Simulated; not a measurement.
# Au6Ge2Sr2, PBE: a self-consistent calculation at fixed positions

Program: an electronic-structure code (development build), plane waves with its own PAW datasets. The cell is strained, with displaced atoms. It was generated, and needn't be a real material.

## Input

Lengths are in Å, energies in eV and positions fractional. Keys for the starting density, mixing and convergence are left out.

```yaml
crystal:
  lattice:
    - [6.375865, -0.002149, 0.147615]
    - [-0.002149, 6.258115, -0.054671]
    - [0.129808, -0.048076, 5.439482]
  atoms:
    - { symbol: Au, position: [0.005706, 0.496613, 0.516378] }
    - { symbol: Au, position: [0.99048, 0.008067, 0.507555] }
    - { symbol: Au, position: [0.48204, 0.997798, 0.498955] }
    - { symbol: Au, position: [0.499211, 0.484088, 0.525007] }
    - { symbol: Au, position: [0.263287, 0.245785, 0.851966] }
    - { symbol: Au, position: [0.75767, 0.744311, 0.142607] }
    - { symbol: Ge, position: [0.259425, 0.233751, 0.280732] }
    - { symbol: Ge, position: [0.779524, 0.787416, 0.755709] }
    - { symbol: Sr, position: [0.274144, 0.750806, 0.992388] }
    - { symbol: Sr, position: [0.730503, 0.258059, 0.018492] }
kpoints:
  mp_grid: { grid: [3, 3, 4], shift: [0.0, 0.0, 0.0] }
magnetization:
  spin_polarized: false
scf:
  occupations: { method: tetrahedron }
  lower_state_search: "off"
hamiltonian:
  pseudopotentials: { kind: paw }
  xc: pbe
basis:
  ecutwfc: 420
```

## Result

- Free energy: -94578.0309 eV per cell, -9457.8031 eV per atom (its zero depends on the PAW datasets)
- Valence electrons: 162
- k-points at the start of the run: 19
- Spin: not polarised

Electrons near each atom are the smooth valence density's integral over a sphere (radii in Å: Au 1.40, Ge 1.40, Sr 1.40). The spheres may overlap, only waves up to 11 Å⁻¹ are summed, and the values aren't ionic charges.

| Atom | Electrons |
|---|---|
| Au 1 | 17.85 |
| Au 2 | 17.97 |
| Au 3 | 17.90 |
| Au 4 | 17.85 |
| Au 5 | 18.01 |
| Au 6 | 18.10 |
| Ge 7 | 13.41 |
| Ge 8 | 13.64 |
| Sr 9 | 8.01 |
| Sr 10 | 8.04 |

Long-wave Fourier components of the smooth valence density, as its integral over the cell times exp(-iG·r), in electrons:

| h k l | d, Å | Re | Im |
|---|---|---|---|
| 1 0 0 | 6.370 | -1.16 | -1.70 |
| 0 1 0 | 6.257 | 3.75 | -2.93 |
| 0 0 1 | 5.434 | -31.8 | 4.94 |
| 1 -1 0 | 4.464 | 39.8 | -4.79 |
| 1 1 0 | 4.464 | -39.0 | 4.74 |
| 1 0 1 | 4.234 | 0.02 | 5.63 |
| 0 1 -1 | 4.139 | -1.13 | 6.18 |
| 0 1 1 | 4.068 | -0.46 | 4.28 |
| 1 0 -1 | 4.042 | -3.72 | 3.01 |
| 1 -1 1 | 3.529 | 2.14 | 1.31 |
| 1 1 1 | 3.485 | -9.18 | 1.83 |
| 1 1 -1 | 3.415 | 1.43 | -1.18 |
| 1 -1 -1 | 3.375 | 6.08 | -3.28 |
| 2 0 0 | 3.185 | -4.17 | 11.8 |

This state isn't known to be the ground state.
